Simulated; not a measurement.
# O4Bi2IEr, PBE +U with spin-orbit coupling: a self-consistent calculation at fixed positions

Program: an electronic-structure code (development build), plane waves with its own PAW datasets. The cell matches entry 1521899 of the Crystallography Open Database, at 0.974 times its volume per atom.

## Input

Lengths are in Å, energies in eV and positions fractional. Keys for the starting density, mixing and convergence are left out.

```yaml
crystal:
  lattice:
    - [3.85536054, 0.0, 0.0]
    - [0.0, 3.85536054, 0.0]
    - [0.0, 0.0, 9.46989782]
  atoms:
    - { symbol: O, position: [0.0, 0.5, 0.1395] }
    - { symbol: O, position: [0.5, 0.0, 0.1395] }
    - { symbol: O, position: [0.0, 0.5, 0.8605] }
    - { symbol: O, position: [0.5, 0.0, 0.8605] }
    - { symbol: Bi, position: [0.5, 0.5, 0.258] }
    - { symbol: Bi, position: [0.5, 0.5, 0.742] }
    - { symbol: I, position: [0.0, 0.0, 0.5] }
    - { symbol: Er, position: [0.0, 0.0, 0.0], spin: 3, spin_axis: [-0.37175, -0.06073, -0.92635] }
kpoints:
  mp_grid: { grid: [5, 5, 2], shift: [0.0, 0.0, 0.0] }
magnetization:
  noncollinear: true
  spin_orbit: true
scf:
  occupations: { method: fermi_dirac }
hamiltonian:
  pseudopotentials: { kind: paw_fr }
  xc: pbe
  hubbard:
    projectors: all-electron-ortho-atomic
    sites: [{ species: Er, l: f, u_eff: 3.36 }]
basis:
  ecutwfc: 420
```

## Result

- Free energy: -46767.4132 eV per cell, -5845.9266 eV per atom (its zero depends on the PAW datasets)
- Energy extrapolated to zero smearing: -46767.4130 eV per cell
- Valence electrons: 93
- k-points at the start of the run: 26
- Spin: spinor wavefunctions
- Total spin moment of the cell: about (-1.4, -0.2, -2.3) μB

Electrons near each atom are the smooth valence density's integral over a sphere (radii in Å: O 0.95, Bi 1.40, I 1.40, Er 1.40). The spheres may overlap, only waves up to 11 Å⁻¹ are summed, and the values aren't ionic charges. The spin moments are the program's own, under a smooth weight round each atom that overlaps its neighbours', so an atom can show some of a neighbour's spin and they needn't add up to the total.

| Atom | Electrons | Spin moment (x, y, z), μB |
|---|---|---|
| O 1 | 5.71 | -0.02, 0.00, -0.03 |
| O 2 | 5.71 | -0.02, 0.00, -0.03 |
| O 3 | 5.71 | -0.02, 0.00, -0.03 |
| O 4 | 5.71 | -0.02, 0.00, -0.03 |
| Bi 5 | 12.80 | 0.00, 0.00, 0.00 |
| Bi 6 | 12.80 | 0.00, 0.00, 0.00 |
| I 7 | 15.14 | 0.00, 0.00, 0.00 |
| Er 8 | 19.97 | -1.38, -0.18, -2.17 |

Eigenvalues of the Hubbard occupation matrices (spin and orbital together):

- Er 8 4f: 0.01 0.02 0.04 1.00 1.00 1.00 1.00 1.00 1.00 1.00 1.00 1.00 1.00 1.00

Long-wave Fourier components of the smooth valence density, as its integral over the cell times exp(-iG·r), in electrons:

| h k l | d, Å | Re | Im |
|---|---|---|---|
| 0 0 1 | 9.470 | 18.4 | 0.00 |
| 0 0 2 | 4.735 | 5.52 | 0.00 |
| 0 1 0 | 3.855 | 9.27 | 0.00 |
| 1 0 0 | 3.855 | 9.27 | 0.00 |
| 0 1 1 | 3.571 | 5.41 | 0.00 |
| 0 1 -1 | 3.571 | 5.41 | 0.00 |
| 1 0 1 | 3.571 | 5.41 | 0.00 |
| 1 0 -1 | 3.571 | 5.41 | 0.00 |
| 0 0 3 | 3.157 | -9.41 | 0.00 |
| 0 1 2 | 2.990 | 40.1 | 0.00 |
| 0 1 -2 | 2.990 | 40.1 | 0.00 |
| 1 0 2 | 2.990 | 40.1 | 0.00 |
| 1 0 -2 | 2.990 | 40.1 | 0.00 |
| 1 1 0 | 2.726 | 19.9 | 0.00 |

This state isn't known to be the ground state. An open f shell has many self-consistent states, and a run often ends in a higher one.
